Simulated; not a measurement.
# C3OH6I2, PBE: a self-consistent calculation at fixed positions

Program: an electronic-structure code (development build), plane waves with its own PAW datasets. The system is an isolated atom, molecule or cluster in a periodic box.

## Input

Lengths are in Å, energies in eV and positions fractional. Keys for the starting density, mixing and convergence are left out.

```yaml
crystal:
  lattice:
    - [11.884008, 0.0, 0.0]
    - [0.0, 11.24013, 0.0]
    - [0.0, 0.0, 11.280668]
  atoms:
    - { symbol: C, position: [0.494218315, 0.418453145, 0.401797534] }
    - { symbol: C, position: [0.529293473, 0.468622042, 0.521603718] }
    - { symbol: C, position: [0.53666185, 0.600543921, 0.525557535] }
    - { symbol: O, position: [0.52617381, 0.645786514, 0.643892049] }
    - { symbol: H, position: [0.52191552, 0.331566157, 0.388512932] }
    - { symbol: I, position: [0.313601847, 0.419333015, 0.394493787] }
    - { symbol: H, position: [0.525426311, 0.482894025, 0.330374633] }
    - { symbol: H, position: [0.476217169, 0.43708542, 0.592290159] }
    - { symbol: H, position: [0.61552789, 0.428584024, 0.538440705] }
    - { symbol: H, position: [0.459496, 0.636911272, 0.47127818] }
    - { symbol: I, position: [0.686398153, 0.668433843, 0.441345154] }
    - { symbol: H, position: [0.453689053, 0.62020591, 0.669625367] }
kpoints:
  mp_grid: { grid: [1, 1, 1], shift: [0.0, 0.0, 0.0] }
magnetization:
  spin_polarized: false
scf:
  occupations: { method: fixed }
  lower_state_search: "off"
hamiltonian:
  pseudopotentials: { kind: paw }
  xc: pbe
basis:
  ecutwfc: 420
```

## Result

- Free energy: -16440.5008 eV per cell, -1370.0417 eV per atom (its zero depends on the PAW datasets)
- Valence electrons: 58
- k-points at the start of the run: 1
- Spin: not polarised

Electrons near each atom are the smooth valence density's integral over a sphere (radii in Å: C 1.06, O 0.95, H 0.66, I 1.40). The spheres may overlap, only waves up to 11 Å⁻¹ are summed, and the values aren't ionic charges.

| Atom | Electrons |
|---|---|
| C 1 | 4.40 |
| C 2 | 4.71 |
| C 3 | 4.49 |
| O 4 | 5.96 |
| H 5 | 0.94 |
| I 6 | 15.14 |
| H 7 | 0.81 |
| H 8 | 0.89 |
| H 9 | 0.83 |
| H 10 | 0.80 |
| I 11 | 15.12 |
| H 12 | 1.09 |

Long-wave Fourier components of the smooth valence density, as its integral over the cell times exp(-iG·r), in electrons:

| h k l | d, Å | Re | Im |
|---|---|---|---|
| 1 0 0 | 11.884 | -35.3 | 2.72 |
| 0 0 1 | 11.281 | -46.7 | -12.4 |
| 0 1 0 | 11.240 | -40.4 | 10.3 |
| 1 0 1 | 8.182 | 23.5 | -1.67 |
| 1 0 -1 | 8.182 | 32.6 | -7.04 |
| 1 1 0 | 8.166 | 5.21 | -2.86 |
| 1 -1 0 | 8.166 | 45.6 | 9.67 |
| 0 1 1 | 7.962 | 26.9 | 0.15 |
| 0 1 -1 | 7.962 | 37.8 | -18.5 |
| 1 1 1 | 6.615 | 7.49 | 8.93 |
| 1 1 -1 | 6.615 | -14.3 | -1.89 |
| 1 -1 1 | 6.615 | -37.0 | -16.6 |
| 1 -1 -1 | 6.615 | -37.4 | 4.09 |
| 2 0 0 | 5.942 | -1.46 | -4.68 |

This state isn't known to be the ground state.
